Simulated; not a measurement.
# Cl6HfTe4, r2SCAN: a self-consistent calculation at fixed positions

Program: an electronic-structure code (development build), plane waves with its own PAW datasets. The cell is disordered. It was generated, and needn't be a real material.

## Input

Lengths are in Å, energies in eV and positions fractional. Keys for the starting density, mixing and convergence are left out.

```yaml
crystal:
  lattice:
    - [7.184748, 0.696523, 0.417753]
    - [-0.498064, 7.500468, 0.19334]
    - [1.208738, 0.640219, 6.485595]
  atoms:
    - { symbol: Cl, position: [0.619597, 0.185877, 0.580103] }
    - { symbol: Cl, position: [0.211689, 0.148381, 0.670637] }
    - { symbol: Hf, position: [0.021214, 0.637377, 0.27698] }
    - { symbol: Cl, position: [0.373419, 0.966831, 0.992888] }
    - { symbol: Cl, position: [0.533374, 0.643065, 0.258074] }
    - { symbol: Cl, position: [0.808827, 0.828003, 0.74097] }
    - { symbol: Cl, position: [0.07538, 0.183338, 0.295914] }
    - { symbol: Te, position: [0.897253, 0.422773, 0.856641] }
    - { symbol: Te, position: [0.252685, 0.73052, 0.686975] }
    - { symbol: Te, position: [0.740468, 0.029013, 0.145531] }
    - { symbol: Te, position: [0.415053, 0.383252, 0.970622] }
kpoints:
  mp_grid: { grid: [3, 3, 3], shift: [0.0, 0.0, 0.5] }
magnetization:
  spin_polarized: false
scf:
  occupations: { method: fermi_dirac, width: 0.1415 }
  lower_state_search: "off"
hamiltonian:
  pseudopotentials: { kind: paw }
  xc: r2scan
basis:
  ecutwfc: 500
```

## Result

- Free energy: -50210.3139 eV per cell, -4564.5740 eV per atom (its zero depends on the PAW datasets)
- Energy extrapolated to zero smearing: -50210.0258 eV per cell
- Valence electrons: 132
- k-points at the start of the run: 14
- Spin: not polarised

Electrons near each atom are the smooth valence density's integral over a sphere (radii in Å: Cl 1.28, Hf 1.40, Te 1.40). The spheres may overlap, only waves up to 11 Å⁻¹ are summed, and the values aren't ionic charges.

| Atom | Electrons |
|---|---|
| Cl 1 | 6.05 |
| Cl 2 | 6.04 |
| Hf 3 | 23.26 |
| Cl 4 | 6.07 |
| Cl 5 | 6.08 |
| Cl 6 | 6.06 |
| Cl 7 | 6.05 |
| Te 8 | 13.74 |
| Te 9 | 13.72 |
| Te 10 | 13.67 |
| Te 11 | 13.71 |

Long-wave Fourier components of the smooth valence density, as its integral over the cell times exp(-iG·r), in electrons:

| h k l | d, Å | Re | Im |
|---|---|---|---|
| 0 1 0 | 7.474 | -12.4 | 8.47 |
| 1 0 0 | 7.006 | 15.5 | -3.78 |
| 0 0 1 | 6.387 | 16.8 | -4.69 |
| 1 0 1 | 5.429 | 0.27 | -5.80 |
| 0 1 1 | 5.129 | 5.34 | -12.5 |
| 1 1 0 | 5.124 | -5.12 | 22.9 |
| 1 -1 0 | 5.099 | -22.5 | -4.59 |
| 0 1 -1 | 4.622 | -13.8 | -12.0 |
| 1 1 1 | 4.601 | 15.8 | 13.3 |
| 1 0 -1 | 4.232 | -19.6 | 19.1 |
| 1 -1 1 | 4.210 | 9.78 | 2.43 |
| 1 -1 -1 | 3.792 | 1.59 | 4.98 |
| 0 2 0 | 3.737 | -2.94 | -15.5 |
| 1 1 -1 | 3.582 | -21.9 | -6.80 |

This state isn't known to be the ground state.
